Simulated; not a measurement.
# Hg2CuHf, r2SCAN0: a self-consistent calculation at fixed positions

Program: an electronic-structure code (development build), plane waves with its own PAW datasets. The cell is strained, with displaced atoms. It was generated, and needn't be a real material.

## Input

Lengths are in Å, energies in eV and positions fractional. Keys for the starting density, mixing and convergence are left out.

```yaml
crystal:
  lattice:
    - [-0.005928, 3.465491, 3.484718]
    - [3.441512, 0.021038, 3.457753]
    - [3.485098, 3.482112, -0.022549]
  atoms:
    - { symbol: Hg, position: [0.000408, 0.985158, 0.960437] }
    - { symbol: Hg, position: [0.772618, 0.801273, 0.780117] }
    - { symbol: Cu, position: [0.508551, 0.53788, 0.567807], spin: 1.0 }
    - { symbol: Hf, position: [0.257708, 0.142181, 0.341328] }
kpoints:
  mp_grid: { grid: [3, 3, 3], shift: [0, 0, 0] }
magnetization:
  spin_polarized: true
scf:
  occupations: { method: fermi_dirac, width: 0.0575 }
hamiltonian:
  pseudopotentials: { kind: paw }
  xc: r2scan0
basis:
  ecutwfc: 500
```

## Result

The hybrid ran on the mesh above. Its free energy and density were then corrected to a 5×5×5 mesh, by adding the change that an r2SCAN run showed between the two meshes.

- Free energy: -50004.9866 eV per cell, -12501.2466 eV per atom (its zero depends on the PAW datasets)
- Valence electrons: 85
- k-points at the start of the run: 14
- Spin: collinear, with every site's spin moment under 0.01 μB

Electrons near each atom are the smooth valence density's integral over a sphere (radii in Å: Hg 1.40, Cu 1.40, Hf 1.40). The spheres may overlap, only waves up to 11 Å⁻¹ are summed, and the values aren't ionic charges.

| Atom | Electrons |
|---|---|
| Hg 1 | 18.96 |
| Hg 2 | 18.77 |
| Cu 3 | 18.52 |
| Hf 4 | 23.84 |

Long-wave Fourier components of the smooth valence density, as its integral over the cell times exp(-iG·r), in electrons:

| h k l | d, Å | Re | Im |
|---|---|---|---|
| 0 0 1 | 4.039 | -8.29 | 8.45 |
| 1 0 0 | 4.013 | 0.10 | -4.33 |
| 1 1 1 | 4.005 | -8.31 | 23.8 |
| 0 1 0 | 3.972 | 16.7 | 3.98 |
| 1 1 0 | 3.482 | 1.13 | -8.18 |
| 0 1 1 | 3.466 | -5.49 | -0.08 |
| 1 0 1 | 3.463 | -1.10 | 11.8 |
| 1 0 -1 | 2.474 | 45.4 | 10.2 |
| 1 1 2 | 2.463 | 33.7 | -21.4 |
| 2 1 1 | 2.457 | 41.2 | -13.0 |
| 0 1 -1 | 2.454 | 37.7 | 13.4 |
| 1 2 1 | 2.439 | 33.4 | -5.00 |
| 1 -1 0 | 2.437 | 43.9 | -6.46 |
| 1 1 -1 | 2.107 | 10.8 | 0.56 |

This state isn't known to be the ground state.
